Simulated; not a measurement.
# O2Sb4Ba4Mn4, PBE +U: a self-consistent calculation at fixed positions

Program: an electronic-structure code (development build), plane waves with its own PAW datasets. The cell is a slab in vacuum. It was generated, and needn't be a real material.

## Input

Lengths are in Å, energies in eV and positions fractional. Keys for the starting density, mixing and convergence are left out.

```yaml
crystal:
  lattice:
    - [20.908023, 0.0, 0.0]
    - [-0.397731, 4.79532, 0.0]
    - [0.0, 0.0, 20.74493241]
  atoms:
    - { symbol: O, position: [0.260831, 0.514665, 0.46305068] }
    - { symbol: O, position: [0.75441, 0.264905, 0.42779394] }
    - { symbol: Sb, position: [0.649851, 0.204773, 0.58438236] }
    - { symbol: Sb, position: [0.141247, 0.95419, 0.55216556] }
    - { symbol: Sb, position: [0.91498, 0.338412, 0.52975119] }
    - { symbol: Sb, position: [0.406594, 0.087927, 0.4996987] }
    - { symbol: Ba, position: [0.766564, 0.762671, 0.49248492] }
    - { symbol: Ba, position: [0.28889, 0.520655, 0.59026138] }
    - { symbol: Ba, position: [0.007394, 0.881753, 0.44436668] }
    - { symbol: Ba, position: [0.528735, 0.639133, 0.53940145] }
    - { symbol: Mn, position: [0.355749, 0.566627, 0.44258149], spin: 4.5 }
    - { symbol: Mn, position: [0.851937, 0.308287, 0.40973862], spin: 4.5 }
    - { symbol: Mn, position: [0.164763, 0.466794, 0.48248772], spin: -4.5 }
    - { symbol: Mn, position: [0.657956, 0.206247, 0.4497718], spin: -4.5 }
kpoints:
  mp_grid: { grid: [1, 4, 1], shift: [0.5, 0.0, 0.0] }
magnetization:
  spin_polarized: true
scf:
  occupations: { method: cold, width: 0.1148 }
hamiltonian:
  pseudopotentials: { kind: paw }
  xc: pbe
  hubbard:
    sites: [{ species: Mn, l: d, u_eff: 1.55 }]
    projectors: all-electron-ortho-atomic
efield:
  axis: 3
  dipole_correction: true
basis:
  ecutwfc: 420
```

## Result

- Free energy: -66462.7657 eV per cell, -4747.3404 eV per atom (its zero depends on the PAW datasets)
- Energy extrapolated to zero smearing: -66462.7643 eV per cell
- Valence electrons: 172
- k-points at the start of the run: 3
- Spin: collinear
- Total spin moment of the cell: about 0.2 μB

Electrons near each atom are the smooth valence density's integral over a sphere (radii in Å: O 0.95, Sb 1.40, Ba 1.40, Mn 1.40). The spheres may overlap, only waves up to 11 Å⁻¹ are summed, and the values aren't ionic charges. The spin moments are the program's own, from other spheres that don't overlap.

| Atom | Electrons | Spin moment, μB |
|---|---|---|
| O 1 | 5.56 | 0.02 |
| O 2 | 5.58 | 0.00 |
| Sb 3 | 13.03 | 0.12 |
| Sb 4 | 13.05 | 0.15 |
| Sb 5 | 13.01 | -0.11 |
| Sb 6 | 13.10 | -0.04 |
| Ba 7 | 7.33 | 0.00 |
| Ba 8 | 7.31 | 0.00 |
| Ba 9 | 7.32 | -0.01 |
| Ba 10 | 7.31 | 0.02 |
| Mn 11 | 13.88 | 3.83 |
| Mn 12 | 13.88 | 3.81 |
| Mn 13 | 13.90 | -3.79 |
| Mn 14 | 13.89 | -3.80 |

Long-wave Fourier components of the smooth valence density, as its integral over the cell times exp(-iG·r), in electrons:

| h k l | d, Å | Re | Im |
|---|---|---|---|
| 1 0 0 | 20.837 | -1.16 | 1.34 |
| 0 0 1 | 20.745 | -159 | -4.58 |
| 1 0 1 | 14.701 | 7.84 | -4.69 |
| 1 0 -1 | 14.701 | -5.71 | 6.05 |
| 2 0 0 | 10.418 | -26.4 | 3.16 |
| 0 0 2 | 10.373 | 125 | 9.30 |
| 2 0 1 | 9.310 | 38.0 | 0.88 |
| 2 0 -1 | 9.310 | 8.44 | -6.30 |
| 1 0 2 | 9.286 | -11.5 | 1.59 |
| 1 0 -2 | 9.286 | 9.87 | -13.5 |
| 2 0 2 | 7.351 | -39.4 | -6.14 |
| 2 0 -2 | 7.351 | 9.52 | 9.41 |
| 3 0 0 | 6.946 | 6.82 | 0.31 |
| 0 0 3 | 6.915 | -80.4 | -13.7 |

This state isn't known to be the ground state.
